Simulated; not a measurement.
# Cs2Cu2Np2S6, r2SCAN: a self-consistent calculation at fixed positions

Program: an electronic-structure code (development build), plane waves with its own PAW datasets. The cell matches entry 4303824 of the Crystallography Open Database, at 1.004 times its volume per atom.

## Input

Lengths are in Å, energies in eV and positions fractional. Keys for the starting density, mixing and convergence are left out.

```yaml
crystal:
  lattice:
    - [3.969429, 0.0, 0.0]
    - [1.984714, -7.590617, 0.0]
    - [0.0, 0.0, -10.215943]
  atoms:
    - { symbol: Cs, position: [0.74072, 0.51856, 0.75] }
    - { symbol: Cs, position: [0.25928, 0.48144, 0.25] }
    - { symbol: Cu, position: [0.46559, 0.06882, 0.75] }
    - { symbol: Cu, position: [0.53441, 0.93118, 0.25] }
    - { symbol: Np, position: [0.0, 0.0, 0.0] }
    - { symbol: Np, position: [0.0, 0.0, 0.5] }
    - { symbol: S, position: [0.0545, 0.891, 0.75] }
    - { symbol: S, position: [0.9455, 0.109, 0.25] }
    - { symbol: S, position: [0.3845, 0.231, 0.9432] }
    - { symbol: S, position: [0.6155, 0.769, 0.4432] }
    - { symbol: S, position: [0.6155, 0.769, 0.0568] }
    - { symbol: S, position: [0.3845, 0.231, 0.5568] }
kpoints:
  mp_grid: { grid: [5, 3, 2], shift: [0.0, 0.0, 0.0] }
magnetization:
  spin_polarized: false
scf:
  occupations: { method: fermi_dirac }
  lower_state_search: standard
hamiltonian:
  pseudopotentials: { kind: paw }
  xc: r2scan
basis:
  ecutwfc: 500
```

## Result

- Free energy: -59228.1636 eV per cell, -4935.6803 eV per atom (its zero depends on the PAW datasets)
- Energy extrapolated to zero smearing: -59227.9238 eV per cell
- Valence electrons: 122
- k-points at the start of the run: 16
- Spin: not polarised

Electrons near each atom are the smooth valence density's integral over a sphere (radii in Å: Cs 1.40, Cu 1.40, Np 1.40, S 1.32). The spheres may overlap, only waves up to 11 Å⁻¹ are summed, and the values aren't ionic charges.

| Atom | Electrons |
|---|---|
| Cs 1 | 6.70 |
| Cs 2 | 6.70 |
| Cu 3 | 18.69 |
| Cu 4 | 18.69 |
| Np 5 | 12.07 |
| Np 6 | 12.07 |
| S 7 | 5.49 |
| S 8 | 5.49 |
| S 9 | 5.42 |
| S 10 | 5.42 |
| S 11 | 5.42 |
| S 12 | 5.42 |

Long-wave Fourier components of the smooth valence density, as the integral over the cell of the density times exp(-iG·r), in electrons:

| h k l | d, Å | Re | Im |
|---|---|---|---|
| 0 1 0 | 7.591 | 54.7 | 0.00 |
| 0 1 1 | 6.093 | 13.9 | 0.00 |
| 0 1 -1 | 6.093 | -13.9 | 0.00 |
| 0 0 2 | 5.108 | -19.6 | 0.00 |
| 0 1 2 | 4.238 | -5.82 | 0.00 |
| 0 1 -2 | 4.238 | -5.82 | 0.00 |
| 1 0 0 | 3.840 | -18.6 | 0.00 |
| 1 1 0 | 3.840 | -18.6 | 0.00 |
| 0 2 0 | 3.795 | 33.4 | 0.00 |
| 1 0 1 | 3.595 | 4.07 | 0.00 |
| 1 0 -1 | 3.595 | -4.07 | 0.00 |
| 1 1 1 | 3.595 | -4.07 | 0.00 |
| 1 1 -1 | 3.595 | 4.07 | 0.00 |
| 0 2 1 | 3.558 | 20.0 | 0.00 |

This state isn't known to be the ground state.
